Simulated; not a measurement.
# Ag2Se4Cr2, PBE with spin-orbit coupling: a self-consistent calculation at fixed positions

Program: an electronic-structure code (development build), plane waves with its own PAW datasets. The cell is a known structure type with other elements put in, at an estimated volume. It was generated, and needn't be a real material.

## Input

Lengths are in Å, energies in eV and positions fractional. Keys for the starting density, mixing and convergence are left out.

```yaml
crystal:
  lattice:
    - [1.83309983, 3.17502066, 0.0]
    - [-3.66619965, 6.35004131, 0.0]
    - [0.0, -2.11668111, 7.19151206]
  atoms:
    - { symbol: Ag, position: [0.0, 0.0, 0.0] }
    - { symbol: Ag, position: [0.0, 0.5, 0.0] }
    - { symbol: Se, position: [0.142, 0.071, 0.426] }
    - { symbol: Se, position: [0.142, 0.571, 0.426] }
    - { symbol: Se, position: [0.26, 0.13, 0.78] }
    - { symbol: Se, position: [0.26, 0.63, 0.78] }
    - { symbol: Cr, position: [0.858, 0.429, 0.574], spin: 3, spin_axis: [0.0, -0.28235, 0.95931] }
    - { symbol: Cr, position: [0.858, 0.929, 0.574], spin: -3, spin_axis: [0.0, -0.28235, 0.95931] }
kpoints:
  mp_grid: { grid: [6, 3, 3], shift: [0.0, 0.5, 0.5] }
magnetization:
  noncollinear: true
  spin_orbit: true
scf:
  occupations: { method: cold, width: 0.0442 }
hamiltonian:
  pseudopotentials: { kind: paw_fr }
  xc: pbe
basis:
  ecutwfc: 420
```

## Result

- Free energy: -43818.0234 eV per cell, -5477.2529 eV per atom (its zero depends on the PAW datasets)
- Energy extrapolated to zero smearing: -43818.0234 eV per cell
- Valence electrons: 130
- k-points at the start of the run: 28
- Spin: spinor wavefunctions
- Total spin moment of the cell: about (0.0, 0.0, 0.0) μB

Electrons near each atom are the smooth valence density's integral over a sphere (radii in Å: Ag 1.40, Se 1.40, Cr 1.40). The spheres may overlap, only waves up to 11 Å⁻¹ are summed, and the values aren't ionic charges. The spin moments are the program's own, under a smooth weight round each atom that overlaps its neighbours', so an atom can show some of a neighbour's spin and they needn't add up to the total.

| Atom | Electrons | Spin moment (x, y, z), μB |
|---|---|---|
| Ag 1 | 18.00 | -0.01, 0.00, -0.01 |
| Ag 2 | 18.00 | 0.01, 0.00, 0.01 |
| Se 3 | 15.31 | 0.00, 0.00, 0.00 |
| Se 4 | 15.31 | 0.00, 0.00, 0.00 |
| Se 5 | 15.25 | 0.00, 0.00, 0.00 |
| Se 6 | 15.25 | 0.00, 0.00, 0.00 |
| Cr 7 | 13.60 | 1.05, -0.82, 1.90 |
| Cr 8 | 13.60 | -1.05, 0.82, -1.90 |

Long-wave Fourier components of the smooth valence density, as its integral over the cell times exp(-iG·r), in electrons:

| h k l | d, Å | Re | Im |
|---|---|---|---|
| 0 0 1 | 7.191 | -8.86 | 27.3 |
| 0 0 2 | 3.596 | 32.7 | 11.6 |
| 1 0 0 | 3.141 | 50.9 | -24.7 |
| 0 2 0 | 3.141 | 50.9 | -24.7 |
| 1 2 -1 | 3.141 | 50.9 | 24.7 |
| 1 0 -1 | 3.046 | -4.92 | 0.15 |
| 0 2 -1 | 3.046 | -4.93 | 0.15 |
| 1 2 0 | 3.046 | -4.92 | -0.15 |
| 1 0 1 | 2.736 | 8.65 | -3.90 |
| 0 2 1 | 2.736 | 8.67 | -3.89 |
| 1 2 -2 | 2.736 | 8.65 | 3.89 |
| 1 0 -2 | 2.557 | 7.27 | 15.8 |
| 0 2 -2 | 2.557 | 7.25 | 15.8 |
| 1 2 1 | 2.557 | 7.27 | -15.8 |

This state isn't known to be the ground state.
